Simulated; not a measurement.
# Ge3TmNi, PBEsol: a self-consistent calculation at fixed positions

Program: an electronic-structure code (development build), plane waves with its own PAW datasets. The cell is a known structure type with other elements put in, at an estimated volume. It was generated, and needn't be a real material.

## Input

Lengths are in Å, energies in eV and positions fractional. Keys for the starting density, mixing and convergence are left out.

```yaml
crystal:
  lattice:
    - [0.0, 4.21459955, 0.0]
    - [4.21459955, 0.0, 0.0]
    - [2.10729977, 2.10729977, -4.78070265]
  atoms:
    - { symbol: Ge, position: [0.7702, 0.7702, 0.4596] }
    - { symbol: Tm, position: [0.3361, 0.3361, 0.3278], spin: 2, spin_axis: [1.0, 0.0, 0.0] }
    - { symbol: Ge, position: [0.6008, 0.1008, 0.7984] }
    - { symbol: Ge, position: [0.1008, 0.6008, 0.7984] }
    - { symbol: Ni, position: [0.0, 0.0, 0.0], spin: 2, spin_axis: [-0.5, 0.86602, 0.0] }
kpoints:
  mp_grid: { grid: [5, 5, 4], shift: [0.0, 0.0, 0.5] }
magnetization:
  noncollinear: true
  spin_orbit: false
scf:
  occupations: { method: gaussian, width: 0.0425 }
hamiltonian:
  pseudopotentials: { kind: paw }
  xc: pbesol
basis:
  ecutwfc: 420
```

## Result

- Free energy: -31363.6824 eV per cell, -6272.7365 eV per atom (its zero depends on the PAW datasets)
- Energy extrapolated to zero smearing: -31363.6732 eV per cell
- Valence electrons: 83
- k-points at the start of the run: 30
- Spin: spinor wavefunctions
- Total spin moment of the cell: about (1.2, 0.0, 0.0) μB

Electrons near each atom are the smooth valence density's integral over a sphere (radii in Å: Ge 1.40, Tm 1.40, Ni 1.38). The spheres may overlap, only waves up to 11 Å⁻¹ are summed, and the values aren't ionic charges. The spin moments are the program's own, under a smooth weight round each atom that overlaps its neighbours', so an atom can show some of a neighbour's spin and they needn't add up to the total.

| Atom | Electrons | Spin moment (x, y, z), μB |
|---|---|---|
| Ge 1 | 13.31 | 0.00, 0.00, 0.00 |
| Tm 2 | 20.90 | 1.19, 0.00, 0.00 |
| Ge 3 | 13.20 | 0.00, 0.00, 0.00 |
| Ge 4 | 13.20 | 0.00, 0.00, 0.00 |
| Ni 5 | 18.21 | 0.00, 0.00, 0.00 |

Long-wave Fourier components of the smooth valence density, as the integral over the cell of the density times exp(-iG·r), in electrons:

| h k l | d, Å | Re | Im |
|---|---|---|---|
| 0 0 1 | 4.781 | 2.54 | 2.53 |
| 0 1 0 | 3.857 | 7.34 | -4.43 |
| 1 0 0 | 3.857 | 7.34 | -4.43 |
| 0 1 1 | 3.857 | 7.34 | 4.43 |
| 1 0 1 | 3.857 | 7.34 | 4.43 |
| 1 1 1 | 2.980 | 19.6 | 0.00 |
| 1 -1 0 | 2.980 | 19.6 | 0.00 |
| 0 1 -1 | 2.542 | 23.3 | -8.84 |
| 1 0 -1 | 2.542 | 23.3 | -8.84 |
| 0 1 2 | 2.542 | 23.4 | 8.84 |
| 1 0 2 | 2.542 | 23.4 | 8.84 |
| 1 -1 1 | 2.529 | -7.85 | -31.2 |
| 1 -1 -1 | 2.529 | -7.85 | 31.2 |
| 1 1 0 | 2.529 | -7.85 | 31.2 |

This state isn't known to be the ground state. An open f shell has many self-consistent states, and a run often ends in a higher one.
